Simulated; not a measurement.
# Pt2Ge8Zr4Ga, a composed functional: a self-consistent calculation at fixed positions

Program: an electronic-structure code (development build), plane waves with its own PAW datasets. The cell is a crystal's, with a point defect. It was generated, and needn't be a real material.

## Input

Lengths are in Å, energies in eV and positions fractional. Keys for the starting density, mixing and convergence are left out.

```yaml
crystal:
  lattice:
    - [3.933174, -0.000677, 0.012486]
    - [1.969555, -17.272746, 0.008994]
    - [-0.012456, 0.000626, -3.928023]
  atoms:
    - { symbol: Pt, position: [0.803384, 0.495837, 0.745855] }
    - { symbol: Pt, position: [0.266017, 0.497266, 0.279032] }
    - { symbol: Ge, position: [0.454672, 0.056031, 0.782548] }
    - { symbol: Ge, position: [0.497229, 0.944465, 0.246384] }
    - { symbol: Ge, position: [0.204431, 0.588303, 0.731556] }
    - { symbol: Ge, position: [0.803641, 0.408778, 0.274975] }
    - { symbol: Ge, position: [0.866524, 0.219386, 0.716756] }
    - { symbol: Ge, position: [0.095216, 0.770026, 0.244845] }
    - { symbol: Ge, position: [0.622466, 0.773076, 0.755342] }
    - { symbol: Ge, position: [0.390245, 0.219249, 0.210701] }
    - { symbol: Zr, position: [0.297671, 0.342072, 0.775156] }
    - { symbol: Zr, position: [0.710723, 0.654063, 0.292887] }
    - { symbol: Zr, position: [0.07151, 0.903749, 0.727409] }
    - { symbol: Zr, position: [0.977492, 0.107424, 0.237695] }
    - { symbol: Ga, position: [0.085476, 0.733586, 0.782643] }
kpoints:
  mp_grid: { grid: [5, 1, 5], shift: [0.0, 0.0, 0.5] }
magnetization:
  spin_polarized: false
scf:
  occupations: { method: fermi_dirac }
  lower_state_search: "off"
hamiltonian:
  pseudopotentials: { kind: paw }
  xc: { exchange: { rpw86: 0.37, rpbe: 0.63 }, correlation: pbesol }
basis:
  ecutwfc: 420
```

## Result

- Free energy: -80321.8124 eV per cell, -5354.7875 eV per atom (its zero depends on the PAW datasets)
- Energy extrapolated to zero smearing: -80321.6747 eV per cell
- Valence electrons: 209
- k-points at the start of the run: 13
- Spin: not polarised

Electrons near each atom are the smooth valence density's integral over a sphere (radii in Å: Pt 1.40, Ge 1.40, Zr 1.40, Ga 1.40). The spheres may overlap, only waves up to 11 Å⁻¹ are summed, and the values aren't ionic charges.

| Atom | Electrons |
|---|---|
| Pt 1 | 17.31 |
| Pt 2 | 17.30 |
| Ge 3 | 12.95 |
| Ge 4 | 13.00 |
| Ge 5 | 13.53 |
| Ge 6 | 13.40 |
| Ge 7 | 13.07 |
| Ge 8 | 13.93 |
| Ge 9 | 13.94 |
| Ge 10 | 13.08 |
| Zr 11 | 9.95 |
| Zr 12 | 10.15 |
| Zr 13 | 9.99 |
| Zr 14 | 10.10 |
| Ga 15 | 13.98 |

Long-wave Fourier components of the smooth valence density, as its integral over the cell times exp(-iG·r), in electrons:

| h k l | d, Å | Re | Im |
|---|---|---|---|
| 0 1 0 | 17.272 | -19.4 | 11.1 |
| 0 2 0 | 8.636 | 1.06 | -4.45 |
| 0 3 0 | 5.758 | -23.3 | -13.6 |
| 0 4 0 | 4.318 | 37.6 | 11.7 |
| 0 0 1 | 3.928 | -1.39 | 10.2 |
| 1 1 0 | 3.908 | -10.7 | 6.81 |
| 1 0 0 | 3.908 | 7.53 | -8.84 |
| 0 1 -1 | 3.830 | 18.1 | -0.57 |
| 0 1 1 | 3.830 | -2.94 | -2.76 |
| 1 2 0 | 3.722 | -18.4 | -3.67 |
| 1 -1 0 | 3.722 | -21.9 | -13.0 |
| 0 2 -1 | 3.576 | -12.7 | 7.73 |
| 0 2 1 | 3.575 | 2.67 | -9.31 |
| 0 5 0 | 3.454 | 0.89 | 13.4 |

This state isn't known to be the ground state.
